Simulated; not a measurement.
# Cu2ZnSnS4, a composed functional: a self-consistent calculation at fixed positions

Program: an electronic-structure code (development build), plane waves with its own PAW datasets. The cell is a slab in vacuum. It was generated, and needn't be a real material.

## Input

Lengths are in Å, energies in eV and positions fractional. Keys for the starting density, mixing and convergence are left out.

```yaml
crystal:
  lattice:
    - [6.706157, 0.0, 0.0]
    - [-2.126993, 6.256737, 0.0]
    - [0.0, 0.0, 19.26693492]
  atoms:
    - { symbol: Cu, position: [0.39481, 0.372542, 0.55882967] }
    - { symbol: Cu, position: [0.382808, 0.865443, 0.45218379] }
    - { symbol: Zn, position: [0.893458, 0.427394, 0.45445114] }
    - { symbol: Sn, position: [0.863346, 0.887717, 0.55367575] }
    - { symbol: S, position: [0.008054, 0.748795, 0.44117033] }
    - { symbol: S, position: [0.482508, 0.74898, 0.55827631] }
    - { symbol: S, position: [0.511343, 0.215461, 0.4556682] }
    - { symbol: S, position: [0.019301, 0.273129, 0.55115609] }
kpoints:
  mp_grid: { grid: [3, 3, 1], shift: [0.5, 0.5, 0.0] }
magnetization:
  spin_polarized: false
scf:
  occupations: { method: fermi_dirac }
  lower_state_search: "off"
hamiltonian:
  pseudopotentials: { kind: paw }
  xc: { exchange: r2scan, correlation: pbesol }
efield:
  axis: 3
  dipole_correction: true
basis:
  ecutwfc: 500
```

## Result

- Free energy: -26284.1476 eV per cell, -3285.5185 eV per atom (its zero depends on the PAW datasets)
- Energy extrapolated to zero smearing: -26284.0513 eV per cell
- Valence electrons: 88
- k-points at the start of the run: 5
- Spin: not polarised

Electrons near each atom are the smooth valence density's integral over a sphere (radii in Å: Cu 1.40, Zn 1.40, Sn 1.40, S 1.32). The spheres may overlap, only waves up to 11 Å⁻¹ are summed, and the values aren't ionic charges.

| Atom | Electrons |
|---|---|
| Cu 1 | 18.23 |
| Cu 2 | 18.43 |
| Zn 3 | 11.41 |
| Sn 4 | 12.13 |
| S 5 | 5.48 |
| S 6 | 5.32 |
| S 7 | 5.31 |
| S 8 | 5.35 |

Long-wave Fourier components of the smooth valence density, as its integral over the cell times exp(-iG·r), in electrons:

| h k l | d, Å | Re | Im |
|---|---|---|---|
| 0 0 1 | 19.267 | -82.2 | 2.65 |
| 0 0 2 | 9.633 | 66.0 | -4.30 |
| 0 0 3 | 6.422 | -43.2 | 4.34 |
| 1 0 0 | 6.349 | -10.9 | -8.05 |
| 0 1 0 | 6.257 | -0.88 | 3.58 |
| 1 0 1 | 6.030 | 9.92 | 5.96 |
| 1 0 -1 | 6.030 | 10.5 | 9.07 |
| 0 1 1 | 5.951 | 5.51 | -6.06 |
| 0 1 -1 | 5.951 | -4.02 | -0.55 |
| 1 -1 0 | 5.412 | -1.25 | -0.98 |
| 1 0 2 | 5.301 | -7.71 | -3.32 |
| 1 0 -2 | 5.301 | -8.81 | -8.64 |
| 0 1 2 | 5.247 | -9.20 | 7.67 |
| 0 1 -2 | 5.247 | 8.51 | -2.50 |

This state isn't known to be the ground state.
